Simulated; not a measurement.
# CRh2B2Ce, B3LYP: a self-consistent calculation at fixed positions

Program: an electronic-structure code (development build), plane waves with its own PAW datasets. The cell matches entry 1531790 of the Crystallography Open Database, at 1.036 times its volume per atom.

## Input

Lengths are in Å, energies in eV and positions fractional. Keys for the starting density, mixing and convergence are left out.

```yaml
crystal:
  lattice:
    - [0.0, 3.888404, 0.0]
    - [3.888404, 0.0, 0.0]
    - [1.944202, 1.944202, -5.148113]
  atoms:
    - { symbol: C, position: [0.0, 0.0, 0.0] }
    - { symbol: Rh, position: [0.75, 0.25, 0.5] }
    - { symbol: Rh, position: [0.25, 0.75, 0.5] }
    - { symbol: B, position: [0.14772, 0.14772, 0.70456] }
    - { symbol: B, position: [0.85228, 0.85228, 0.29544] }
    - { symbol: Ce, position: [0.5, 0.5, 0.0] }
kpoints:
  mp_grid: { grid: [3, 3, 2], shift: [0, 0, 0] }
magnetization:
  spin_polarized: false
scf:
  occupations: { method: fermi_dirac }
hamiltonian:
  pseudopotentials: { kind: paw }
  xc: b3lyp
basis:
  ecutwfc: 420
```

## Result

The hybrid ran on the mesh above. Its free energy and density were then corrected to a 5×5×4 mesh, by adding the change that a BLYP run showed between the two meshes.

- Free energy: -19988.2300 eV per cell, -3331.3717 eV per atom (its zero depends on the PAW datasets)
- Valence electrons: 56
- k-points at the start of the run: 8
- Spin: not polarised

Electrons near each atom are the smooth valence density's integral over a sphere (radii in Å: C 1.06, Rh 1.40, B 1.15, Ce 1.40). The spheres may overlap, only waves up to 11 Å⁻¹ are summed, and the values aren't ionic charges.

| Atom | Electrons |
|---|---|
| C 1 | 4.15 |
| Rh 2 | 16.64 |
| Rh 3 | 16.64 |
| B 4 | 3.33 |
| B 5 | 3.33 |
| Ce 6 | 9.19 |

Long-wave Fourier components of the smooth valence density, as its integral over the cell times exp(-iG·r), in electrons:

| h k l | d, Å | Re | Im |
|---|---|---|---|
| 0 0 1 | 5.148 | -18.5 | 0.00 |
| 0 1 0 | 3.638 | -0.96 | 0.00 |
| 0 1 1 | 3.638 | -0.96 | 0.00 |
| 1 0 0 | 3.638 | -0.96 | 0.00 |
| 1 0 1 | 3.638 | -0.96 | 0.00 |
| 1 1 1 | 2.749 | -11.5 | 0.00 |
| 1 -1 0 | 2.749 | -11.5 | 0.00 |
| 0 0 2 | 2.574 | 22.1 | 0.00 |
| 0 1 -1 | 2.573 | -3.14 | 0.00 |
| 1 0 -1 | 2.573 | -3.14 | 0.00 |
| 0 1 2 | 2.573 | -3.14 | 0.00 |
| 1 0 2 | 2.573 | -3.14 | 0.00 |
| 1 1 0 | 2.425 | 21.5 | 0.00 |
| 1 1 2 | 2.425 | 21.5 | 0.00 |

This state isn't known to be the ground state.
